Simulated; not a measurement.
# FeCo, PBEsol: a self-consistent calculation at fixed positions

Program: an electronic-structure code (development build), plane waves with its own PAW datasets. The cell is a known structure type with other elements put in, at an estimated volume, with no exact symmetry. It was generated, and needn't be a real material.

## Input

Lengths are in Å, energies in eV and positions fractional. Keys for the starting density, mixing and convergence are left out.

```yaml
crystal:
  lattice:
    - [2.45157022, -0.01592444, 0.03550757]
    - [-0.05351183, 2.50956145, -0.0640869]
    - [-0.02726048, 0.08691541, 3.45637073]
  atoms:
    - { symbol: Fe, position: [0.017161098, 0.025591477, 0.007661652], spin: 3.83, spin_axis: [-0.57656, -0.15185, 0.80282] }
    - { symbol: Co, position: [0.51098145, 0.474770923, 0.506748864], spin: 2.87, spin_axis: [-0.8124, 0.00179, -0.5831] }
kpoints:
  mp_grid: { grid: [7, 7, 5], shift: [0.5, 0.5, 0.0] }
magnetization:
  noncollinear: true
  spin_orbit: false
scf:
  occupations: { method: methfessel_paxton, width: 0.1401 }
hamiltonian:
  pseudopotentials: { kind: paw }
  xc: pbesol
basis:
  ecutwfc: 420
```

## Result

The moments were held by a constraint that the input above leaves out: spin_locking {"lock_directions": true}.

- Free energy: -9541.5868 eV per cell, -4770.7934 eV per atom (its zero depends on the PAW datasets)
- Energy extrapolated to zero smearing: -9541.5875 eV per cell
- Valence electrons: 33
- k-points at the start of the run: 123
- Spin: spinor wavefunctions
- Total spin moment of the cell: about (-1.0, -0.3, 1.4) μB

Electrons near each atom are the smooth valence density's integral over a sphere (radii in Å: Fe 1.40, Co 1.39). The spheres may overlap, only waves up to 11 Å⁻¹ are summed, and the values aren't ionic charges. The spin moments are the program's own, under a smooth weight round each atom that overlaps its neighbours', so an atom can show some of a neighbour's spin and they needn't add up to the total.

| Atom | Electrons | Spin moment (x, y, z), μB |
|---|---|---|
| Fe 1 | 16.26 | -0.99, -0.26, 1.38 |
| Co 2 | 17.25 | -0.03, -0.01, 0.03 |

Long-wave Fourier components of the smooth valence density, as its integral over the cell times exp(-iG·r), in electrons:

| h k l | d, Å | Re | Im |
|---|---|---|---|
| 0 0 1 | 3.458 | -1.15 | -0.02 |
| 0 1 0 | 2.510 | -1.18 | -3.43 |
| 1 0 0 | 2.451 | -1.22 | -0.30 |
| 0 1 -1 | 2.031 | 17.8 | 0.97 |
| 0 1 1 | 2.031 | 17.8 | -0.64 |
| 1 0 1 | 2.006 | 17.7 | -2.36 |
| 1 0 -1 | 1.993 | 17.8 | -0.75 |
| 1 -1 0 | 1.779 | 15.6 | -1.53 |
| 1 1 0 | 1.729 | 15.1 | -1.14 |
| 0 0 2 | 1.729 | 15.3 | -1.39 |
| 1 -1 1 | 1.585 | -0.89 | 2.04 |
| 1 -1 -1 | 1.579 | -1.07 | 2.02 |
| 1 1 1 | 1.550 | -1.46 | -2.27 |
| 1 1 -1 | 1.544 | -1.25 | -2.30 |
